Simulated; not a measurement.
# BiRb2NaF6, LDA: a self-consistent calculation at fixed positions

Program: an electronic-structure code (development build), plane waves with its own PAW datasets. The cell is strained, with displaced atoms. It was generated, and needn't be a real material.

## Input

Lengths are in Å, energies in eV and positions fractional. Keys for the starting density, mixing and convergence are left out.

```yaml
crystal:
  lattice:
    - [-0.085369, 4.371962, 4.384697]
    - [4.360703, -0.141921, 4.44125]
    - [4.244734, 4.312545, -0.025952]
  atoms:
    - { symbol: Bi, position: [0.95925, 0.022714, 0.973544] }
    - { symbol: Rb, position: [0.296963, 0.251172, 0.200313] }
    - { symbol: Rb, position: [0.800551, 0.697273, 0.758157] }
    - { symbol: Na, position: [0.529785, 0.502661, 0.445361] }
    - { symbol: F, position: [0.794491, 0.232729, 0.230746] }
    - { symbol: F, position: [0.238181, 0.784211, 0.205819] }
    - { symbol: F, position: [0.253467, 0.733039, 0.803247] }
    - { symbol: F, position: [0.739344, 0.252545, 0.781867] }
    - { symbol: F, position: [0.239561, 0.228362, 0.776705] }
    - { symbol: F, position: [0.724239, 0.716997, 0.237293] }
kpoints:
  mp_grid: { grid: [4, 4, 4], shift: [0.0, 0.5, 0.5] }
magnetization:
  spin_polarized: false
scf:
  occupations: { method: fermi_dirac }
  lower_state_search: "off"
hamiltonian:
  pseudopotentials: { kind: paw }
  xc: lda
basis:
  ecutwfc: 420
```

## Result

- Free energy: -24663.4209 eV per cell, -2466.3421 eV per atom (its zero depends on the PAW datasets)
- Energy extrapolated to zero smearing: -24663.4209 eV per cell
- Valence electrons: 84
- k-points at the start of the run: 32
- Spin: not polarised

Electrons near each atom are the smooth valence density's integral over a sphere (radii in Å: Bi 1.40, Rb 1.40, Na 1.40, F 0.96). The spheres may overlap, only waves up to 11 Å⁻¹ are summed, and the values aren't ionic charges.

| Atom | Electrons |
|---|---|
| Bi 1 | 13.34 |
| Rb 2 | 7.45 |
| Rb 3 | 7.45 |
| Na 4 | 8.93 |
| F 5 | 6.73 |
| F 6 | 6.67 |
| F 7 | 6.70 |
| F 8 | 6.84 |
| F 9 | 6.68 |
| F 10 | 6.71 |

Long-wave Fourier components of the smooth valence density, as its integral over the cell times exp(-iG·r), in electrons:

| h k l | d, Å | Re | Im |
|---|---|---|---|
| 0 1 0 | 5.195 | 2.15 | -1.85 |
| 1 0 0 | 5.108 | 4.54 | 3.87 |
| 0 0 1 | 5.014 | 13.8 | -0.89 |
| 1 1 1 | 4.976 | 3.31 | 1.14 |
| 1 1 0 | 4.425 | 19.2 | -3.31 |
| 1 0 1 | 4.409 | 18.1 | 3.83 |
| 0 1 1 | 4.342 | 18.9 | -0.14 |
| 1 -1 0 | 3.167 | 11.5 | -1.81 |
| 0 1 -1 | 3.153 | 11.8 | -3.01 |
| 1 2 1 | 3.109 | 13.3 | -2.04 |
| 2 1 1 | 3.095 | 11.4 | -6.73 |
| 1 0 -1 | 3.090 | 11.0 | -7.22 |
| 1 1 2 | 3.025 | 11.2 | 11.9 |
| 1 -1 1 | 2.706 | -0.88 | 1.26 |

This state isn't known to be the ground state.
